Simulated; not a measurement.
# Mo2Tb2F12, PBE: a self-consistent calculation at fixed positions

Program: an electronic-structure code (development build), plane waves with its own PAW datasets. The cell is a known structure type with other elements put in, then strained and with its atoms displaced. It was generated, and needn't be a real material.

## Input

Lengths are in Å, energies in eV and positions fractional. Keys for the starting density, mixing and convergence are left out.

```yaml
crystal:
  lattice:
    - [5.024331, 0.003146, -0.001006]
    - [0.003146, 5.013084, 0.001704]
    - [-0.001492, 0.002528, 7.435919]
  atoms:
    - { symbol: Mo, position: [0.002413, 0.990057, 0.509858] }
    - { symbol: Mo, position: [0.996053, 0.003006, 0.997424] }
    - { symbol: Tb, position: [0.509986, 0.502489, 0.743041] }
    - { symbol: Tb, position: [0.484649, 0.499691, 0.248871] }
    - { symbol: F, position: [0.196578, 0.269681, 0.324944] }
    - { symbol: F, position: [0.750556, 0.196525, 0.819144] }
    - { symbol: F, position: [0.809318, 0.730774, 0.317915] }
    - { symbol: F, position: [0.260574, 0.793957, 0.827356] }
    - { symbol: F, position: [0.79707, 0.735443, 0.6733] }
    - { symbol: F, position: [0.261288, 0.80999, 0.182062] }
    - { symbol: F, position: [0.208706, 0.270462, 0.67397] }
    - { symbol: F, position: [0.741709, 0.191289, 0.176744] }
    - { symbol: F, position: [0.348177, 0.684171, 0.494141] }
    - { symbol: F, position: [0.321191, 0.362309, 0.986414] }
    - { symbol: F, position: [0.641545, 0.304612, 0.499102] }
    - { symbol: F, position: [0.709799, 0.650021, 0.997865] }
kpoints:
  mp_grid: { grid: [4, 4, 3], shift: [0.0, 0.0, 0.5] }
magnetization:
  spin_polarized: false
scf:
  occupations: { method: fermi_dirac }
  lower_state_search: "off"
hamiltonian:
  pseudopotentials: { kind: paw }
  xc: pbe
basis:
  ecutwfc: 420
```

## Result

- Free energy: -39495.4748 eV per cell, -2468.4672 eV per atom (its zero depends on the PAW datasets)
- Energy extrapolated to zero smearing: -39494.4892 eV per cell
- Valence electrons: 150
- k-points at the start of the run: 26
- Spin: not polarised

Electrons near each atom are the smooth valence density's integral over a sphere (radii in Å: Mo 1.40, Tb 1.40, F 0.96). The spheres may overlap, only waves up to 11 Å⁻¹ are summed, and the values aren't ionic charges.

| Atom | Electrons |
|---|---|
| Mo 1 | 12.23 |
| Mo 2 | 12.30 |
| Tb 3 | 17.76 |
| Tb 4 | 17.61 |
| F 5 | 6.79 |
| F 6 | 6.78 |
| F 7 | 6.75 |
| F 8 | 6.77 |
| F 9 | 6.82 |
| F 10 | 6.78 |
| F 11 | 6.79 |
| F 12 | 6.75 |
| F 13 | 6.76 |
| F 14 | 6.76 |
| F 15 | 6.75 |
| F 16 | 6.73 |

Long-wave Fourier components of the smooth valence density, as its integral over the cell times exp(-iG·r), in electrons:

| h k l | d, Å | Re | Im |
|---|---|---|---|
| 0 0 1 | 7.436 | -0.92 | 1.01 |
| 1 0 0 | 5.024 | -14.5 | -0.36 |
| 0 1 0 | 5.013 | -16.3 | 0.94 |
| 1 0 -1 | 4.164 | 1.95 | 1.08 |
| 1 0 1 | 4.162 | -2.23 | 1.30 |
| 0 1 1 | 4.158 | 2.79 | -0.04 |
| 0 1 -1 | 4.155 | 1.87 | 0.15 |
| 0 0 2 | 3.718 | -13.8 | -0.68 |
| 1 1 0 | 3.551 | 47.3 | 2.81 |
| 1 -1 0 | 3.546 | 47.3 | 0.28 |
| 1 1 1 | 3.205 | 3.26 | -0.03 |
| 1 1 -1 | 3.204 | 0.41 | -1.08 |
| 1 -1 -1 | 3.202 | -3.43 | -0.90 |
| 1 -1 1 | 3.200 | -1.51 | 2.24 |

This state isn't known to be the ground state.
